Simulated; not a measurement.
# NiAgO2, r2SCAN: a self-consistent calculation at fixed positions

Program: an electronic-structure code (development build), plane waves with its own PAW datasets. The cell is strained, with displaced atoms. It was generated, and needn't be a real material.

## Input

Lengths are in Å, energies in eV and positions fractional. Keys for the starting density, mixing and convergence are left out.

```yaml
crystal:
  lattice:
    - [2.983662, -0.001736, -0.005536]
    - [-1.493334, 2.575647, 0.006751]
    - [-0.010531, -1.706934, 6.189185]
  atoms:
    - { symbol: Ni, position: [0.512448, 0.943492, 0.515479] }
    - { symbol: Ag, position: [0.964341, 0.956637, 0.983046] }
    - { symbol: O, position: [0.109846, 0.228227, 0.347681] }
    - { symbol: O, position: [0.875846, 0.783599, 0.639196] }
kpoints:
  mp_grid: { grid: [7, 7, 3], shift: [0.0, 0.0, 0.0] }
magnetization:
  spin_polarized: true
scf:
  occupations: { method: tetrahedron }
hamiltonian:
  pseudopotentials: { kind: paw }
  xc: r2scan
basis:
  ecutwfc: 500
```

## Result

- Free energy: -14583.2656 eV per cell, -3645.8164 eV per atom (its zero depends on the PAW datasets)
- Valence electrons: 49
- k-points at the start of the run: 74
- Spin: collinear
- Total spin moment of the cell: about 1.0 μB

Electrons near each atom are the smooth valence density's integral over a sphere (radii in Å: Ni 1.38, Ag 1.40, O 0.95). The spheres may overlap, only waves up to 11 Å⁻¹ are summed, and the values aren't ionic charges. The spin moments are the program's own, from other spheres that don't overlap.

| Atom | Electrons | Spin moment, μB |
|---|---|---|
| Ni 1 | 18.85 | 0.81 |
| Ag 2 | 18.03 | 0.00 |
| O 3 | 5.62 | 0.04 |
| O 4 | 5.83 | 0.03 |

Long-wave Fourier components of the smooth valence density, as its integral over the cell times exp(-iG·r), in electrons:

| h k l | d, Å | Re | Im |
|---|---|---|---|
| 0 0 1 | 6.192 | -6.40 | 3.10 |
| 0 0 2 | 3.096 | 23.6 | -0.06 |
| 1 -1 0 | 2.560 | 6.05 | 5.15 |
| 1 0 0 | 2.555 | 4.30 | 3.71 |
| 0 1 -1 | 2.549 | 5.09 | -4.01 |
| 1 0 -1 | 2.487 | 23.5 | 1.47 |
| 1 -1 1 | 2.485 | 21.3 | -5.46 |
| 0 1 0 | 2.483 | 23.1 | 7.07 |
| 1 -1 -1 | 2.262 | 13.7 | -5.61 |
| 1 0 1 | 2.254 | 13.7 | 0.58 |
| 0 1 -2 | 2.249 | 12.6 | 7.38 |
| 1 0 -2 | 2.121 | -7.18 | -0.96 |
| 0 1 1 | 2.119 | -7.87 | 0.55 |
| 1 -1 2 | 2.116 | -4.99 | 7.05 |

This state isn't known to be the ground state.
